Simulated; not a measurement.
# Pr2O2F2, PBE: a self-consistent calculation at fixed positions

Program: an electronic-structure code (development build), plane waves with its own PAW datasets. The cell is a known structure type with other elements put in, at an estimated volume. It was generated, and needn't be a real material.

## Input

Lengths are in Å, energies in eV and positions fractional. Keys for the starting density, mixing and convergence are left out.

```yaml
crystal:
  lattice:
    - [4.02073966, 0.0, 0.0]
    - [-2.01037033, 3.48206357, 0.0]
    - [-2.01037033, 1.16068485, 6.68700403]
  atoms:
    - { symbol: Pr, position: [0.242, 0.758, 0.726], spin: 2, spin_axis: [0.21976, 0.16683, 0.96118] }
    - { symbol: Pr, position: [0.758, 0.242, 0.274], spin: 2, spin_axis: [0.633, -0.13239, -0.76274] }
    - { symbol: O, position: [0.37, 0.63, 0.11] }
    - { symbol: O, position: [0.63, 0.37, 0.89] }
    - { symbol: F, position: [0.122, 0.878, 0.366] }
    - { symbol: F, position: [0.878, 0.122, 0.634] }
kpoints:
  mp_grid: { grid: [5, 5, 3], shift: [0.5, 0.5, 0.0] }
magnetization:
  noncollinear: true
  spin_orbit: false
scf:
  occupations: { method: cold, width: 0.2351 }
hamiltonian:
  pseudopotentials: { kind: paw }
  xc: pbe
basis:
  ecutwfc: 420
```

## Result

- Free energy: -16629.5659 eV per cell, -2771.5943 eV per atom (its zero depends on the PAW datasets)
- Energy extrapolated to zero smearing: -16629.5292 eV per cell
- Valence electrons: 52
- k-points at the start of the run: 24
- Spin: spinor wavefunctions
- Total spin moment of the cell: about (3.9, 0.2, 0.9) μB

Electrons near each atom are the smooth valence density's integral over a sphere (radii in Å: Pr 1.40, O 0.95, F 0.96). The spheres may overlap, only waves up to 11 Å⁻¹ are summed, and the values aren't ionic charges. The spin moments are the program's own, under a smooth weight round each atom that overlaps its neighbours', so an atom can show some of a neighbour's spin and they needn't add up to the total.

| Atom | Electrons | Spin moment (x, y, z), μB |
|---|---|---|
| Pr 1 | 10.39 | 1.82, 0.07, 0.42 |
| Pr 2 | 10.39 | 1.82, 0.07, 0.42 |
| O 3 | 5.55 | -0.07, 0.00, -0.02 |
| O 4 | 5.55 | -0.07, 0.00, -0.02 |
| F 5 | 6.77 | 0.06, 0.00, 0.01 |
| F 6 | 6.77 | 0.06, 0.00, 0.01 |

Long-wave Fourier components of the smooth valence density, as its integral over the cell times exp(-iG·r), in electrons:

| h k l | d, Å | Re | Im |
|---|---|---|---|
| 0 0 1 | 6.687 | -2.97 | 0.00 |
| 0 1 0 | 3.431 | 2.30 | 0.00 |
| 1 -1 -1 | 3.431 | 2.30 | 0.00 |
| 1 0 0 | 3.431 | 2.30 | 0.00 |
| 0 0 2 | 3.344 | -11.9 | 0.00 |
| 0 1 1 | 3.289 | -12.9 | 0.00 |
| 1 0 -1 | 3.289 | -12.9 | 0.00 |
| 1 -1 0 | 3.289 | -12.9 | 0.00 |
| 0 1 -1 | 2.860 | -9.07 | 0.00 |
| 1 0 1 | 2.860 | -9.07 | 0.00 |
| 1 -1 -2 | 2.860 | -9.07 | 0.00 |
| 0 1 2 | 2.630 | -0.45 | 0.00 |
| 1 0 -2 | 2.630 | -0.45 | 0.00 |
| 1 -1 1 | 2.630 | -0.45 | 0.00 |

A later search on this cell and these settings reached a state 1.2 meV per atom lower, so the state above isn't the ground state. An open f shell has many self-consistent states, and a run often ends in a higher one.
